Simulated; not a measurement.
# Ca2Ir2Ga2H2, a composed functional: a self-consistent calculation at fixed positions

Program: an electronic-structure code (development build), plane waves with its own PAW datasets. The cell is a known structure type with other elements put in, at an estimated volume. It was generated, and needn't be a real material.

## Input

Lengths are in Å, energies in eV and positions fractional. Keys for the starting density, mixing and convergence are left out.

```yaml
crystal:
  lattice:
    - [4.06514547, 0.0, 0.0]
    - [0.0, 4.06514547, 0.0]
    - [0.0, 0.0, 7.88702298]
  atoms:
    - { symbol: Ca, position: [0.25, 0.25, 0.15473] }
    - { symbol: Ca, position: [0.75, 0.75, 0.84527] }
    - { symbol: Ir, position: [0.75, 0.25, 0.5] }
    - { symbol: Ir, position: [0.25, 0.75, 0.5] }
    - { symbol: Ga, position: [0.25, 0.25, 0.65441] }
    - { symbol: Ga, position: [0.75, 0.75, 0.34559] }
    - { symbol: H, position: [0.75, 0.25, 0.0] }
    - { symbol: H, position: [0.25, 0.75, 0.0] }
kpoints:
  mp_grid: { grid: [5, 5, 3], shift: [0.0, 0.0, 0.0] }
magnetization:
  spin_polarized: false
scf:
  occupations: { method: fermi_dirac }
  lower_state_search: "off"
hamiltonian:
  pseudopotentials: { kind: paw }
  xc: { exchange: slater, correlation: lda }
basis:
  ecutwfc: 420
```

## Result

- Free energy: -34320.9245 eV per cell, -4290.1156 eV per atom (its zero depends on the PAW datasets)
- Energy extrapolated to zero smearing: -34320.8793 eV per cell
- Valence electrons: 82
- k-points at the start of the run: 12
- Spin: not polarised

Electrons near each atom are the smooth valence density's integral over a sphere (radii in Å: Ca 1.40, Ir 1.40, Ga 1.40, H 0.66). The spheres may overlap, only waves up to 11 Å⁻¹ are summed, and the values aren't ionic charges.

| Atom | Electrons |
|---|---|
| Ca 1 | 8.44 |
| Ca 2 | 8.44 |
| Ir 3 | 16.21 |
| Ir 4 | 16.21 |
| Ga 5 | 12.84 |
| Ga 6 | 12.84 |
| H 7 | 0.62 |
| H 8 | 0.62 |

Long-wave Fourier components of the smooth valence density, as its integral over the cell times exp(-iG·r), in electrons:

| h k l | d, Å | Re | Im |
|---|---|---|---|
| 0 0 1 | 7.887 | -33.2 | 0.00 |
| 0 0 2 | 3.943 | 14.0 | 0.00 |
| 0 1 1 | 3.613 | 5.76 | 0.00 |
| 0 1 -1 | 3.613 | -5.76 | 0.00 |
| 1 0 1 | 3.613 | 5.76 | 0.00 |
| 1 0 -1 | 3.613 | -5.76 | 0.00 |
| 1 1 0 | 2.874 | -7.98 | 0.00 |
| 1 -1 0 | 2.874 | 7.98 | 0.00 |
| 0 1 2 | 2.830 | -26.4 | 0.00 |
| 0 1 -2 | 2.830 | 26.4 | 0.00 |
| 1 0 2 | 2.830 | -26.4 | 0.00 |
| 1 0 -2 | 2.830 | 26.4 | 0.00 |
| 1 1 1 | 2.701 | -12.4 | 0.00 |
| 1 1 -1 | 2.701 | -12.4 | 0.00 |

This state isn't known to be the ground state.
